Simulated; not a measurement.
# CuRu2Si2, PBE: a self-consistent calculation at fixed positions

Program: an electronic-structure code (development build), plane waves with its own PAW datasets. The cell is a known structure type with other elements put in, then strained and with its atoms displaced. It was generated, and needn't be a real material.

## Input

Lengths are in Å, energies in eV and positions fractional. Keys for the starting density, mixing and convergence are left out.

```yaml
crystal:
  lattice:
    - [-0.037739, 3.892934, 0.036193]
    - [3.865609, -0.037739, -0.06738]
    - [1.991251, 1.886066, -4.346434]
  atoms:
    - { symbol: Cu, position: [0.008188, 0.001886, 0.991144] }
    - { symbol: Ru, position: [0.774661, 0.259447, 0.489451] }
    - { symbol: Ru, position: [0.254379, 0.738748, 0.493447] }
    - { symbol: Si, position: [0.392785, 0.380344, 0.232039] }
    - { symbol: Si, position: [0.626285, 0.606591, 0.767383] }
kpoints:
  mp_grid: { grid: [5, 5, 4], shift: [0.0, 0.0, 0.5] }
magnetization:
  spin_polarized: true
  magnetic_field: -2.59
scf:
  occupations: { method: fermi_dirac }
hamiltonian:
  pseudopotentials: { kind: paw }
  xc: pbe
basis:
  ecutwfc: 420
```

## Result

- Free energy: -19653.2237 eV per cell, -3930.6447 eV per atom (its zero depends on the PAW datasets)
- Energy extrapolated to zero smearing: -19653.1661 eV per cell
- Valence electrons: 59
- k-points at the start of the run: 50
- Spin: collinear, with every site's spin moment under 0.01 μB

Electrons near each atom are the smooth valence density's integral over a sphere (radii in Å: Cu 1.40, Ru 1.40, Si 1.40). The spheres may overlap, only waves up to 11 Å⁻¹ are summed, and the values aren't ionic charges.

| Atom | Electrons |
|---|---|
| Cu 1 | 18.36 |
| Ru 2 | 15.84 |
| Ru 3 | 15.84 |
| Si 4 | 4.83 |
| Si 5 | 4.64 |

Long-wave Fourier components of the smooth valence density, as its integral over the cell times exp(-iG·r), in electrons:

| h k l | d, Å | Re | Im |
|---|---|---|---|
| 0 0 1 | 4.328 | -7.84 | -0.42 |
| 0 1 1 | 3.575 | 14.3 | 0.65 |
| 1 0 0 | 3.574 | 14.5 | -0.79 |
| 1 0 1 | 3.526 | 11.9 | 0.26 |
| 0 1 0 | 3.483 | 11.6 | -0.30 |
| 1 -1 0 | 2.768 | -2.08 | 1.01 |
| 1 1 1 | 2.716 | -1.91 | 0.43 |
| 1 -1 -1 | 2.373 | 27.6 | -3.46 |
| 0 1 2 | 2.352 | 12.6 | 1.23 |
| 1 0 -1 | 2.339 | 12.0 | -1.24 |
| 1 1 2 | 2.313 | 27.1 | 0.91 |
| 1 0 2 | 2.298 | 13.5 | 0.75 |
| 1 -1 1 | 2.293 | 26.9 | -0.43 |
| 1 1 0 | 2.289 | 26.6 | -1.99 |

This state isn't known to be the ground state.
